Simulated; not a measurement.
# P2Sr2Ag2, PBEsol: a self-consistent calculation at fixed positions

Program: an electronic-structure code (development build), plane waves with its own PAW datasets. The cell is strained, with displaced atoms. It was generated, and needn't be a real material.

## Input

Lengths are in Å, energies in eV and positions fractional. Keys for the starting density, mixing and convergence are left out.

```yaml
crystal:
  lattice:
    - [4.526465, 0.074372, -0.057679]
    - [-2.198824, 3.872983, 0.14347]
    - [-0.107666, 0.247074, 8.134173]
  atoms:
    - { symbol: P, position: [0.341326, 0.694862, 0.252428] }
    - { symbol: P, position: [0.707648, 0.362654, 0.746787] }
    - { symbol: Sr, position: [0.987629, 0.005097, 0.000276] }
    - { symbol: Sr, position: [0.033739, 0.024348, 0.501856] }
    - { symbol: Ag, position: [0.366684, 0.667209, 0.758127] }
    - { symbol: Ag, position: [0.66237, 0.355869, 0.25113] }
kpoints:
  mp_grid: { grid: [5, 5, 3], shift: [0.0, 0.5, 0.5] }
magnetization:
  spin_polarized: false
scf:
  occupations: { method: fermi_dirac, width: 0.13 }
  lower_state_search: "off"
hamiltonian:
  pseudopotentials: { kind: paw }
  xc: pbesol
basis:
  ecutwfc: 420
```

## Result

- Free energy: -23513.4626 eV per cell, -3918.9104 eV per atom (its zero depends on the PAW datasets)
- Energy extrapolated to zero smearing: -23513.4592 eV per cell
- Valence electrons: 68
- k-points at the start of the run: 38
- Spin: not polarised

Electrons near each atom are the smooth valence density's integral over a sphere (radii in Å: P 1.39, Sr 1.40, Ag 1.40). The spheres may overlap, only waves up to 11 Å⁻¹ are summed, and the values aren't ionic charges.

| Atom | Electrons |
|---|---|
| P 1 | 4.41 |
| P 2 | 4.42 |
| Sr 3 | 8.03 |
| Sr 4 | 8.02 |
| Ag 5 | 18.13 |
| Ag 6 | 18.13 |

Long-wave Fourier components of the smooth valence density, as the integral over the cell of the density times exp(-iG·r), in electrons:

| h k l | d, Å | Re | Im |
|---|---|---|---|
| 0 0 1 | 8.121 | 0.63 | 0.06 |
| 0 0 2 | 4.061 | -23.4 | 1.55 |
| 1 0 0 | 3.973 | -8.06 | 1.19 |
| 0 1 0 | 3.903 | -7.33 | 0.61 |
| 1 -1 0 | 3.857 | -1.13 | 0.39 |
| 0 1 1 | 3.604 | -19.2 | 2.36 |
| 1 0 1 | 3.578 | 17.6 | -0.32 |
| 1 0 -1 | 3.560 | -18.2 | 2.25 |
| 1 -1 -1 | 3.558 | 22.3 | 1.06 |
| 0 1 -1 | 3.438 | 18.6 | 0.35 |
| 1 -1 1 | 3.414 | -22.3 | 2.32 |
| 0 1 2 | 2.903 | 23.0 | -2.88 |
| 1 -1 -2 | 2.874 | 19.7 | 0.74 |
| 1 0 2 | 2.849 | 25.1 | -3.18 |

This state isn't known to be the ground state.
